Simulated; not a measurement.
# NiHg4, a composed functional: a self-consistent calculation at fixed positions

Program: an electronic-structure code (development build), plane waves with its own PAW datasets. The cell is a known structure type with other elements put in, then strained and with its atoms displaced. It was generated, and needn't be a real material.

## Input

Lengths are in Å, energies in eV and positions fractional. Keys for the starting density, mixing and convergence are left out.

```yaml
crystal:
  lattice:
    - [-3.031353, 3.04593, 2.971069]
    - [3.068106, -3.048895, 3.010786]
    - [2.966686, 2.984228, -2.974034]
  atoms:
    - { symbol: Ni, position: [0.040708, 0.991709, 0.004907] }
    - { symbol: Hg, position: [0.468131, 0.462312, 0.473339] }
    - { symbol: Hg, position: [0.514354, 0.039435, 0.961232] }
    - { symbol: Hg, position: [0.028848, 0.060523, 0.497568] }
    - { symbol: Hg, position: [0.029923, 0.512503, 0.045231] }
kpoints:
  mp_grid: { grid: [4, 4, 4], shift: [0.5, 0.5, 0.0] }
magnetization:
  spin_polarized: false
scf:
  occupations: { method: fermi_dirac }
  lower_state_search: "off"
hamiltonian:
  pseudopotentials: { kind: paw }
  xc: { exchange: r2scan, correlation: pbesol }
basis:
  ecutwfc: 500
```

## Result

- Free energy: -61217.0458 eV per cell, -12243.4092 eV per atom (its zero depends on the PAW datasets)
- Energy extrapolated to zero smearing: -61217.0231 eV per cell
- Valence electrons: 98
- k-points at the start of the run: 32
- Spin: not polarised

Electrons near each atom are the smooth valence density's integral over a sphere (radii in Å: Ni 1.38, Hg 1.40). The spheres may overlap, only waves up to 11 Å⁻¹ are summed, and the values aren't ionic charges.

| Atom | Electrons |
|---|---|
| Ni 1 | 17.90 |
| Hg 2 | 18.75 |
| Hg 3 | 18.68 |
| Hg 4 | 18.72 |
| Hg 5 | 18.69 |

Long-wave Fourier components of the smooth valence density, as its integral over the cell times exp(-iG·r), in electrons:

| h k l | d, Å | Re | Im |
|---|---|---|---|
| 1 -1 0 | 4.311 | 14.9 | -2.98 |
| 0 1 0 | 4.274 | 14.5 | -11.2 |
| 0 1 -1 | 4.248 | 15.2 | -2.15 |
| 1 0 0 | 4.245 | 14.9 | -11.4 |
| 1 0 -1 | 4.222 | 16.2 | 6.65 |
| 0 0 1 | 4.220 | 14.7 | -3.91 |
| 1 -1 -1 | 3.017 | -36.4 | -4.60 |
| 1 -1 1 | 3.015 | -35.0 | -8.98 |
| 1 1 -1 | 2.991 | -31.9 | 7.76 |
| 1 -2 0 | 2.488 | 11.0 | -0.23 |
| 1 -2 1 | 2.482 | 14.6 | -21.1 |
| 2 -1 0 | 2.470 | 10.9 | -4.37 |
| 0 2 -1 | 2.468 | 12.7 | 0.10 |
| 2 -1 -1 | 2.466 | 10.3 | -7.89 |

This state isn't known to be the ground state.
